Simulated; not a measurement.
# ThBa2Cu2S5, PBE: a self-consistent calculation at fixed positions

Program: an electronic-structure code (development build), plane waves with its own PAW datasets. The cell matches entry 1562707 of the Crystallography Open Database, at 1.034 times its volume per atom.

## Input

Lengths are in Å, energies in eV and positions fractional. Keys for the starting density, mixing and convergence are left out.

```yaml
crystal:
  lattice:
    - [0.0, 4.162476, 0.0]
    - [6.857532, -2.081238, 0.0]
    - [-2.726437, 2.081238, -8.511054]
  atoms:
    - { symbol: Th, position: [0.0, 0.0, 0.0] }
    - { symbol: Ba, position: [0.17549, 0.65858, 0.3076] }
    - { symbol: Ba, position: [0.82451, 0.34142, 0.6924] }
    - { symbol: Cu, position: [0.55513, 0.81054, 0.70028] }
    - { symbol: Cu, position: [0.44487, 0.18946, 0.29972] }
    - { symbol: S, position: [0.14893, 0.9839, 0.68604] }
    - { symbol: S, position: [0.85107, 0.0161, 0.31396] }
    - { symbol: S, position: [0.38445, 0.70392, 0.93502] }
    - { symbol: S, position: [0.61555, 0.29608, 0.06498] }
    - { symbol: S, position: [0.5, 0.5, 0.5] }
kpoints:
  mp_grid: { grid: [5, 3, 2], shift: [0.0, 0.0, 0.5] }
magnetization:
  spin_polarized: false
scf:
  occupations: { method: fermi_dirac }
  lower_state_search: "off"
hamiltonian:
  pseudopotentials: { kind: paw }
  xc: pbe
basis:
  ecutwfc: 420
```

## Result

- Free energy: -42909.2253 eV per cell, -4290.9225 eV per atom (its zero depends on the PAW datasets)
- Energy extrapolated to zero smearing: -42909.2246 eV per cell
- Valence electrons: 100
- k-points at the start of the run: 15
- Spin: not polarised

Electrons near each atom are the smooth valence density's integral over a sphere (radii in Å: Th 1.40, Ba 1.40, Cu 1.40, S 1.32). The spheres may overlap, only waves up to 11 Å⁻¹ are summed, and the values aren't ionic charges.

| Atom | Electrons |
|---|---|
| Th 1 | 8.54 |
| Ba 2 | 7.35 |
| Ba 3 | 7.35 |
| Cu 4 | 18.58 |
| Cu 5 | 18.58 |
| S 6 | 5.40 |
| S 7 | 5.40 |
| S 8 | 5.39 |
| S 9 | 5.39 |
| S 10 | 5.46 |

Long-wave Fourier components of the smooth valence density, as the integral over the cell of the density times exp(-iG·r), in electrons:

| h k l | d, Å | Re | Im |
|---|---|---|---|
| 0 0 1 | 8.511 | -6.86 | 0.00 |
| 0 1 0 | 6.531 | 16.2 | 0.00 |
| 0 1 -1 | 6.169 | 30.6 | 0.00 |
| 0 1 1 | 4.553 | -20.0 | 0.00 |
| 0 0 2 | 4.255 | -24.4 | 0.00 |
| 0 1 -2 | 4.199 | -17.0 | 0.00 |
| 1 0 0 | 3.944 | -24.8 | 0.00 |
| 1 -1 1 | 3.944 | -24.8 | 0.00 |
| 1 0 1 | 3.786 | -0.80 | 0.00 |
| 1 -1 0 | 3.786 | -0.80 | 0.00 |
| 0 2 -1 | 3.417 | 29.2 | 0.00 |
| 1 0 -1 | 3.402 | 20.0 | 0.00 |
| 1 -1 2 | 3.402 | 20.0 | 0.00 |
| 0 2 0 | 3.265 | -16.5 | 0.00 |

This state isn't known to be the ground state.
